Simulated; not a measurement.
# ReBa2O6Ca, a composed functional: a self-consistent calculation at fixed positions

Program: an electronic-structure code (development build), plane waves with its own PAW datasets. The cell is strained, with displaced atoms. It was generated, and needn't be a real material.

## Input

Lengths are in Å, energies in eV and positions fractional. Keys for the starting density, mixing and convergence are left out.

```yaml
crystal:
  lattice:
    - [-0.014933, 5.803985, 0.024429]
    - [5.743909, -0.014933, -0.016922]
    - [2.876506, 2.877176, -4.044203]
  atoms:
    - { symbol: Re, position: [0.004249, 0.997484, 0.001234] }
    - { symbol: Ba, position: [0.754146, 0.255225, 0.494971] }
    - { symbol: Ba, position: [0.256837, 0.759048, 0.496619] }
    - { symbol: O, position: [0.259811, 0.219059, 0.990504] }
    - { symbol: O, position: [0.205856, 0.745259, 0.999227] }
    - { symbol: O, position: [0.733645, 0.79141, 0.002008] }
    - { symbol: O, position: [0.789736, 0.250385, 0.007956] }
    - { symbol: O, position: [0.24689, 0.250905, 0.523632] }
    - { symbol: O, position: [0.765022, 0.774037, 0.459888] }
    - { symbol: Ca, position: [0.5002, 0.501207, 0.998072] }
kpoints:
  mp_grid: { grid: [4, 4, 5], shift: [0.5, 0.5, 0.0] }
magnetization:
  spin_polarized: false
scf:
  occupations: { method: fermi_dirac }
  lower_state_search: "off"
hamiltonian:
  pseudopotentials: { kind: paw }
  xc: { exchange: rpw86, correlation: lda }
basis:
  ecutwfc: 420
```

## Result

- Free energy: -28522.2695 eV per cell, -2852.2269 eV per atom (its zero depends on the PAW datasets)
- Energy extrapolated to zero smearing: -28522.1986 eV per cell
- Valence electrons: 81
- k-points at the start of the run: 40
- Spin: not polarised

Electrons near each atom are the smooth valence density's integral over a sphere (radii in Å: Re 1.40, Ba 1.40, O 0.95, Ca 1.40). The spheres may overlap, only waves up to 11 Å⁻¹ are summed, and the values aren't ionic charges.

| Atom | Electrons |
|---|---|
| Re 1 | 14.81 |
| Ba 2 | 7.44 |
| Ba 3 | 7.43 |
| O 4 | 5.82 |
| O 5 | 5.84 |
| O 6 | 5.80 |
| O 7 | 5.81 |
| O 8 | 5.81 |
| O 9 | 5.84 |
| Ca 10 | 9.11 |

Long-wave Fourier components of the smooth valence density, as the integral over the cell of the density times exp(-iG·r), in electrons:

| h k l | d, Å | Re | Im |
|---|---|---|---|
| 1 0 0 | 4.736 | 5.99 | -0.27 |
| 1 0 1 | 4.698 | 7.86 | -0.43 |
| 0 1 1 | 4.698 | 7.06 | 0.01 |
| 0 1 0 | 4.671 | 6.71 | 0.04 |
| 1 -1 0 | 4.093 | 17.0 | 0.47 |
| 1 1 1 | 4.072 | 16.8 | -0.35 |
| 0 0 1 | 4.048 | 17.4 | -0.80 |
| 2 0 1 | 2.902 | 12.2 | -1.51 |
| 1 -1 -1 | 2.893 | 10.6 | -0.25 |
| 1 1 0 | 2.873 | 10.5 | 0.73 |
| 0 2 1 | 2.872 | 11.6 | -0.87 |
| 1 1 2 | 2.868 | 10.6 | -0.63 |
| 1 -1 1 | 2.864 | 10.7 | 0.00 |
| 2 -1 0 | 2.479 | -4.95 | -0.77 |

This state isn't known to be the ground state.
